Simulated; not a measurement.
# Se8Yb4Cd2, PBE: a self-consistent calculation at fixed positions

Program: an electronic-structure code (development build), plane waves with its own PAW datasets. The cell is a known structure type with other elements put in, then strained and with its atoms displaced. It was generated, and needn't be a real material.

## Input

Lengths are in Å, energies in eV and positions fractional. Keys for the starting density, mixing and convergence are left out.

```yaml
crystal:
  lattice:
    - [-0.042915, 5.673193, 5.620798]
    - [5.664032, -0.057692, 5.635575]
    - [5.636124, 5.660062, -0.029784]
  atoms:
    - { symbol: Se, position: [0.384062, 0.362033, 0.378948] }
    - { symbol: Se, position: [0.401307, 0.878613, 0.864991] }
    - { symbol: Se, position: [0.394296, 0.354201, 0.899994] }
    - { symbol: Se, position: [0.873221, 0.370294, 0.871981] }
    - { symbol: Se, position: [0.874958, 0.356848, 0.385616] }
    - { symbol: Se, position: [0.87136, 0.828066, 0.905531] }
    - { symbol: Se, position: [0.376225, 0.87174, 0.373354] }
    - { symbol: Se, position: [0.878474, 0.855327, 0.383546] }
    - { symbol: Yb, position: [0.594484, 0.636405, 0.631758] }
    - { symbol: Yb, position: [0.132293, 0.605813, 0.614067] }
    - { symbol: Yb, position: [0.615566, 0.594448, 0.176744] }
    - { symbol: Yb, position: [0.620327, 0.122788, 0.634403] }
    - { symbol: Cd, position: [0.9971, 0.030041, 0.973194] }
    - { symbol: Cd, position: [0.220163, 0.280032, 0.244729] }
kpoints:
  mp_grid: { grid: [3, 3, 3], shift: [0.0, 0.0, 0.0] }
magnetization:
  spin_polarized: false
scf:
  occupations: { method: fermi_dirac }
  lower_state_search: "off"
hamiltonian:
  pseudopotentials: { kind: paw }
  xc: pbe
basis:
  ecutwfc: 420
```

## Result

- Free energy: -115456.3565 eV per cell, -8246.8826 eV per atom (its zero depends on the PAW datasets)
- Energy extrapolated to zero smearing: -115456.0106 eV per cell
- Valence electrons: 264
- k-points at the start of the run: 14
- Spin: not polarised

Electrons near each atom are the smooth valence density's integral over a sphere (radii in Å: Se 1.40, Yb 1.40, Cd 1.40). The spheres may overlap, only waves up to 11 Å⁻¹ are summed, and the values aren't ionic charges.

| Atom | Electrons |
|---|---|
| Se 1 | 15.23 |
| Se 2 | 15.15 |
| Se 3 | 15.24 |
| Se 4 | 15.26 |
| Se 5 | 15.30 |
| Se 6 | 15.05 |
| Se 7 | 15.11 |
| Se 8 | 15.05 |
| Yb 9 | 22.06 |
| Yb 10 | 22.02 |
| Yb 11 | 22.13 |
| Yb 12 | 22.07 |
| Cd 13 | 18.94 |
| Cd 14 | 19.14 |

Long-wave Fourier components of the smooth valence density, as its integral over the cell times exp(-iG·r), in electrons:

| h k l | d, Å | Re | Im |
|---|---|---|---|
| 0 1 0 | 6.585 | -20.2 | 5.89 |
| 1 0 0 | 6.563 | -17.4 | 11.9 |
| 0 0 1 | 6.543 | -16.2 | 10.2 |
| 1 1 1 | 6.497 | -13.9 | -12.8 |
| 1 0 1 | 5.695 | 3.40 | -0.64 |
| 0 1 1 | 5.671 | 3.76 | 2.58 |
| 1 1 0 | 5.643 | -1.64 | -2.66 |
| 1 -1 0 | 4.044 | 28.4 | 7.94 |
| 0 1 -1 | 4.024 | 31.3 | -16.9 |
| 1 0 -1 | 4.006 | 31.8 | 4.33 |
| 1 2 1 | 3.995 | 30.6 | -4.18 |
| 1 1 2 | 3.994 | 32.4 | 18.4 |
| 2 1 1 | 3.993 | 31.8 | -3.28 |
| 1 -1 1 | 3.448 | 36.9 | -48.4 |

This state isn't known to be the ground state.
